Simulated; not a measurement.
# LaCsNb2O7, PBE: a self-consistent calculation at fixed positions

Program: an electronic-structure code (development build), plane waves with its own PAW datasets. The cell matches entry 2004917 of the Crystallography Open Database, at 1.012 times its volume per atom.

## Input

Lengths are in Å, energies in eV and positions fractional. Keys for the starting density, mixing and convergence are left out.

```yaml
crystal:
  lattice:
    - [3.923981, 0.0, 0.0]
    - [0.0, 3.923981, 0.0]
    - [0.0, 0.0, 11.205636]
  atoms:
    - { symbol: La, position: [0.0, 0.0, 0.0] }
    - { symbol: Cs, position: [0.0, 0.0, 0.5] }
    - { symbol: Nb, position: [0.5, 0.5, 0.20139] }
    - { symbol: Nb, position: [0.5, 0.5, 0.79861] }
    - { symbol: O, position: [0.0, 0.5, 0.1634] }
    - { symbol: O, position: [0.5, 0.0, 0.1634] }
    - { symbol: O, position: [0.0, 0.5, 0.8366] }
    - { symbol: O, position: [0.5, 0.0, 0.8366] }
    - { symbol: O, position: [0.5, 0.5, 0.3569] }
    - { symbol: O, position: [0.5, 0.5, 0.6431] }
    - { symbol: O, position: [0.5, 0.5, 0.0] }
kpoints:
  mp_grid: { grid: [5, 5, 2], shift: [0.0, 0.0, 0.0] }
magnetization:
  spin_polarized: false
scf:
  occupations: { method: fermi_dirac }
  lower_state_search: "off"
hamiltonian:
  pseudopotentials: { kind: paw }
  xc: pbe
basis:
  ecutwfc: 420
```

## Result

- Free energy: -25011.3056 eV per cell, -2273.7551 eV per atom (its zero depends on the PAW datasets)
- Energy extrapolated to zero smearing: -25011.3055 eV per cell
- Valence electrons: 88
- k-points at the start of the run: 12
- Spin: not polarised

Electrons near each atom are the smooth valence density's integral over a sphere (radii in Å: La 1.40, Cs 1.40, Nb 1.40, O 0.95). The spheres may overlap, only waves up to 11 Å⁻¹ are summed, and the values aren't ionic charges.

| Atom | Electrons |
|---|---|
| La 1 | 8.10 |
| Cs 2 | 6.69 |
| Nb 3 | 12.31 |
| Nb 4 | 12.31 |
| O 5 | 5.77 |
| O 6 | 5.77 |
| O 7 | 5.77 |
| O 8 | 5.77 |
| O 9 | 5.76 |
| O 10 | 5.76 |
| O 11 | 5.69 |

Long-wave Fourier components of the smooth valence density, as its integral over the cell times exp(-iG·r), in electrons:

| h k l | d, Å | Re | Im |
|---|---|---|---|
| 0 0 1 | 11.206 | 20.0 | 0.00 |
| 0 0 2 | 5.603 | -9.92 | 0.00 |
| 0 1 0 | 3.924 | -22.0 | 0.00 |
| 1 0 0 | 3.924 | -22.0 | 0.00 |
| 0 0 3 | 3.735 | -17.5 | 0.00 |
| 0 1 1 | 3.704 | -2.46 | 0.00 |
| 0 1 -1 | 3.704 | -2.46 | 0.00 |
| 1 0 1 | 3.704 | -2.46 | 0.00 |
| 1 0 -1 | 3.704 | -2.46 | 0.00 |
| 0 1 2 | 3.214 | 16.9 | 0.00 |
| 0 1 -2 | 3.214 | 16.9 | 0.00 |
| 1 0 2 | 3.214 | 16.9 | 0.00 |
| 1 0 -2 | 3.214 | 16.9 | 0.00 |
| 0 0 4 | 2.801 | -2.85 | 0.00 |

This state isn't known to be the ground state.
